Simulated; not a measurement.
# Ga2Na2As4K4, a composed functional: a self-consistent calculation at fixed positions

Program: an electronic-structure code (development build), plane waves with its own PAW datasets. The cell is a slab in vacuum. It was generated, and needn't be a real material.

## Input

Lengths are in Å, energies in eV and positions fractional. Keys for the starting density, mixing and convergence are left out.

```yaml
crystal:
  lattice:
    - [6.329235, 0.0, 0.0]
    - [3.316424, 8.351493, 0.0]
    - [0.0, 0.0, 16.518297]
  atoms:
    - { symbol: Ga, position: [0.787888, 0.849487, 0.166515] }
    - { symbol: Ga, position: [0.2731, 0.872326, 0.172791] }
    - { symbol: Na, position: [0.362233, 0.706375, 0.357576] }
    - { symbol: Na, position: [0.836063, 0.702083, 0.353605] }
    - { symbol: As, position: [0.652852, 0.638391, 0.208269] }
    - { symbol: As, position: [0.432844, 0.090478, 0.137758] }
    - { symbol: As, position: [0.019824, 0.936634, 0.28099] }
    - { symbol: As, position: [0.113883, 0.767805, 0.050426] }
    - { symbol: K, position: [0.8826, 0.233913, 0.135308] }
    - { symbol: K, position: [0.26357, 0.475613, 0.201276] }
    - { symbol: K, position: [0.671381, 0.646938, 0.006531] }
    - { symbol: K, position: [0.413875, 0.076207, 0.333013] }
kpoints:
  mp_grid: { grid: [3, 2, 1], shift: [0.5, 0.5, 0.0] }
magnetization:
  spin_polarized: false
scf:
  occupations: { method: fermi_dirac }
  lower_state_search: "off"
hamiltonian:
  pseudopotentials: { kind: paw }
  xc: { exchange: pbe, correlation: lda }
basis:
  ecutwfc: 420
```

## Result

- Free energy: -36440.3361 eV per cell, -3036.6947 eV per atom (its zero depends on the PAW datasets)
- Energy extrapolated to zero smearing: -36440.2373 eV per cell
- Valence electrons: 140
- k-points at the start of the run: 3
- Spin: not polarised

Electrons near each atom are the smooth valence density's integral over a sphere (radii in Å: Ga 1.40, Na 1.40, As 1.40, K 1.40). The spheres may overlap, only waves up to 11 Å⁻¹ are summed, and the values aren't ionic charges.

| Atom | Electrons |
|---|---|
| Ga 1 | 12.02 |
| Ga 2 | 12.15 |
| Na 3 | 8.34 |
| Na 4 | 8.30 |
| As 5 | 14.14 |
| As 6 | 14.06 |
| As 7 | 14.16 |
| As 8 | 13.93 |
| K 9 | 7.84 |
| K 10 | 7.85 |
| K 11 | 7.81 |
| K 12 | 7.84 |

Long-wave Fourier components of the smooth valence density, as its integral over the cell times exp(-iG·r), in electrons:

| h k l | d, Å | Re | Im |
|---|---|---|---|
| 0 0 1 | 16.518 | 39.1 | -104 |
| 0 1 0 | 8.351 | 23.8 | 51.4 |
| 0 0 2 | 8.259 | -37.1 | -35.0 |
| 0 1 1 | 7.453 | 37.9 | -10.6 |
| 0 1 -1 | 7.453 | -28.4 | 34.1 |
| 1 1 0 | 5.954 | -0.12 | -4.69 |
| 1 0 0 | 5.882 | -1.32 | -4.29 |
| 0 1 2 | 5.872 | -13.7 | -15.7 |
| 0 1 -2 | 5.872 | -12.6 | 4.84 |
| 1 1 1 | 5.601 | -2.79 | 1.01 |
| 1 1 -1 | 5.601 | 4.68 | -1.46 |
| 1 0 1 | 5.542 | -2.36 | 2.68 |
| 1 0 -1 | 5.542 | 5.06 | -2.29 |
| 0 0 3 | 5.506 | -11.1 | -2.71 |

This state isn't known to be the ground state.
